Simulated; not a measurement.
# Se8Cr5PrTe, PBE +U: a self-consistent calculation at fixed positions

Program: an electronic-structure code (development build), plane waves with its own PAW datasets. The cell is a crystal's, with a point defect. It was generated, and needn't be a real material.

## Input

Lengths are in Å, energies in eV and positions fractional. Keys for the starting density, mixing and convergence are left out.

```yaml
crystal:
  lattice:
    - [0.001244, 3.69274, -0.007617]
    - [9.439772, -1.843153, -0.014107]
    - [2.339736, 0.019371, -9.230922]
  atoms:
    - { symbol: Se, position: [0.268036, 0.474724, 0.83963] }
    - { symbol: Se, position: [0.757539, 0.503082, 0.170682] }
    - { symbol: Cr, position: [0.996934, 0.008788, 0.000156], spin: 3.0 }
    - { symbol: Cr, position: [0.308959, 0.599406, 0.334901], spin: 3.0 }
    - { symbol: Cr, position: [0.69301, 0.404438, 0.667887], spin: 3.0 }
    - { symbol: Se, position: [0.564195, 0.149565, 0.850345] }
    - { symbol: Se, position: [0.429722, 0.852473, 0.158229] }
    - { symbol: Cr, position: [0.348385, 0.67546, 0.971404], spin: 3.0 }
    - { symbol: Cr, position: [0.671806, 0.321002, 0.019556], spin: 3.0 }
    - { symbol: Pr, position: [0.464085, 0.99474, 0.508104], spin: 2.0 }
    - { symbol: Se, position: [0.172146, 0.345408, 0.512238] }
    - { symbol: Se, position: [0.813337, 0.651498, 0.497057] }
    - { symbol: Se, position: [0.077007, 0.17863, 0.160023] }
    - { symbol: Se, position: [0.928806, 0.818337, 0.836749] }
    - { symbol: Te, position: [0.518577, 0.07061, 0.140217] }
kpoints:
  mp_grid: { grid: [5, 2, 2], shift: [0.5, 0.0, 0.5] }
magnetization:
  spin_polarized: true
scf:
  occupations: { method: fermi_dirac }
hamiltonian:
  pseudopotentials: { kind: paw }
  xc: pbe
  hubbard:
    sites:
      - { species: Cr, l: d, u_eff: 4.15 }
      - { species: Pr, l: f, u_eff: 3.67 }
    projectors: all-electron-ortho-atomic
total_charge: 1
basis:
  ecutwfc: 420
```

## Result

- Free energy: -74547.3387 eV per cell, -4969.8226 eV per atom (its zero depends on the PAW datasets)
- Energy extrapolated to zero smearing: -74547.2073 eV per cell
- Valence electrons: 226
- k-points at the start of the run: 10
- Spin: collinear

Electrons near each atom are the smooth valence density's integral over a sphere (radii in Å: Se 1.40, Cr 1.40, Pr 1.40, Te 1.40). The spheres may overlap, only waves up to 11 Å⁻¹ are summed, and the values aren't ionic charges. The spin moments are the program's own, from other spheres that don't overlap.

| Atom | Electrons | Spin moment, μB |
|---|---|---|
| Se 1 | 15.09 | -0.29 |
| Se 2 | 15.04 | -0.23 |
| Cr 3 | 13.83 | 3.38 |
| Cr 4 | 13.13 | 3.45 |
| Cr 5 | 13.20 | 3.38 |
| Se 6 | 15.21 | -0.25 |
| Se 7 | 15.79 | -0.04 |
| Cr 8 | 13.12 | 3.42 |
| Cr 9 | 13.62 | 3.37 |
| Pr 10 | 10.37 | 2.76 |
| Se 11 | 15.02 | -0.30 |
| Se 12 | 15.04 | -0.28 |
| Se 13 | 16.12 | -0.04 |
| Se 14 | 15.06 | -0.26 |
| Te 15 | 15.79 | -0.04 |

Long-wave Fourier components of the smooth valence density, as its integral over the cell times exp(-iG·r), in electrons:

| h k l | d, Å | Re | Im |
|---|---|---|---|
| 0 0 1 | 9.226 | 42.4 | -9.83 |
| 0 1 0 | 9.147 | -12.0 | -8.85 |
| 0 1 1 | 7.488 | 33.1 | -17.6 |
| 0 1 -1 | 5.816 | 22.9 | 2.93 |
| 0 0 2 | 4.613 | 20.6 | -11.8 |
| 0 1 2 | 4.602 | -19.7 | -12.9 |
| 0 2 0 | 4.573 | 13.5 | -7.42 |
| 0 2 1 | 4.573 | -25.8 | -13.9 |
| 0 1 -2 | 3.762 | 26.2 | 10.4 |
| 0 2 -1 | 3.745 | 22.4 | 0.87 |
| 0 2 2 | 3.744 | 7.11 | -10.8 |
| 1 -1 0 | 3.620 | -9.88 | -4.41 |
| 1 0 0 | 3.619 | -16.2 | 0.42 |
| 1 0 1 | 3.432 | -16.9 | 8.45 |

This state isn't known to be the ground state. An open f shell has many self-consistent states, and a run often ends in a higher one.
